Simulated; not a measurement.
# Ge2Au2Y2, PBE: a self-consistent calculation at fixed positions

Program: an electronic-structure code (development build), plane waves with its own PAW datasets. The cell matches entry 1510171 of the Crystallography Open Database, at 1.015 times its volume per atom.

## Input

Lengths are in Å, energies in eV and positions fractional. Keys for the starting density, mixing and convergence are left out.

```yaml
crystal:
  lattice:
    - [2.215838, 3.837942, 0.0]
    - [-2.215838, 3.837942, 0.0]
    - [0.0, 0.0, 7.344524]
  atoms:
    - { symbol: Ge, position: [0.3333, 0.3334, 0.825] }
    - { symbol: Ge, position: [0.6666, 0.6667, 0.325] }
    - { symbol: Au, position: [0.3333, 0.3334, 0.25] }
    - { symbol: Au, position: [0.6666, 0.6667, 0.75] }
    - { symbol: "Y", position: [0.0, 0.0, 0.0341] }
    - { symbol: "Y", position: [0.0, 0.0, 0.5341] }
kpoints:
  mp_grid: { grid: [5, 5, 3], shift: [0.0, 0.0, 0.5] }
magnetization:
  spin_polarized: false
scf:
  occupations: { method: fermi_dirac }
  lower_state_search: "off"
hamiltonian:
  pseudopotentials: { kind: paw }
  xc: pbe
basis:
  ecutwfc: 420
```

## Result

- Free energy: -42591.0928 eV per cell, -7098.5155 eV per atom (its zero depends on the PAW datasets)
- Energy extrapolated to zero smearing: -42591.0740 eV per cell
- Valence electrons: 88
- k-points at the start of the run: 24
- Spin: not polarised

Electrons near each atom are the smooth valence density's integral over a sphere (radii in Å: Ge 1.40, Au 1.40, Y 1.40). The spheres may overlap, only waves up to 11 Å⁻¹ are summed, and the values aren't ionic charges.

| Atom | Electrons |
|---|---|
| Ge 1 | 13.08 |
| Ge 2 | 13.08 |
| Au 3 | 18.05 |
| Au 4 | 18.05 |
| Y 5 | 8.86 |
| Y 6 | 8.86 |

Long-wave Fourier components of the smooth valence density, as its integral over the cell times exp(-iG·r), in electrons:

| h k l | d, Å | Re | Im |
|---|---|---|---|
| 0 1 0 | 3.838 | -11.6 | 0.01 |
| 1 0 0 | 3.838 | -11.6 | -0.01 |
| 1 1 0 | 3.838 | -11.6 | 0.00 |
| 0 0 2 | 3.672 | -28.1 | 12.1 |
| 0 1 1 | 3.401 | -6.45 | -8.19 |
| 0 1 -1 | 3.401 | 6.45 | -8.20 |
| 1 0 1 | 3.401 | -6.45 | -8.20 |
| 1 0 -1 | 3.401 | 6.45 | -8.19 |
| 1 1 1 | 3.401 | 6.45 | 8.20 |
| 1 1 -1 | 3.401 | -6.45 | 8.20 |
| 0 1 2 | 2.653 | 23.7 | -11.0 |
| 0 1 -2 | 2.653 | 23.7 | 11.0 |
| 1 0 2 | 2.653 | 23.7 | -11.0 |
| 1 0 -2 | 2.653 | 23.7 | 11.0 |

This state isn't known to be the ground state.
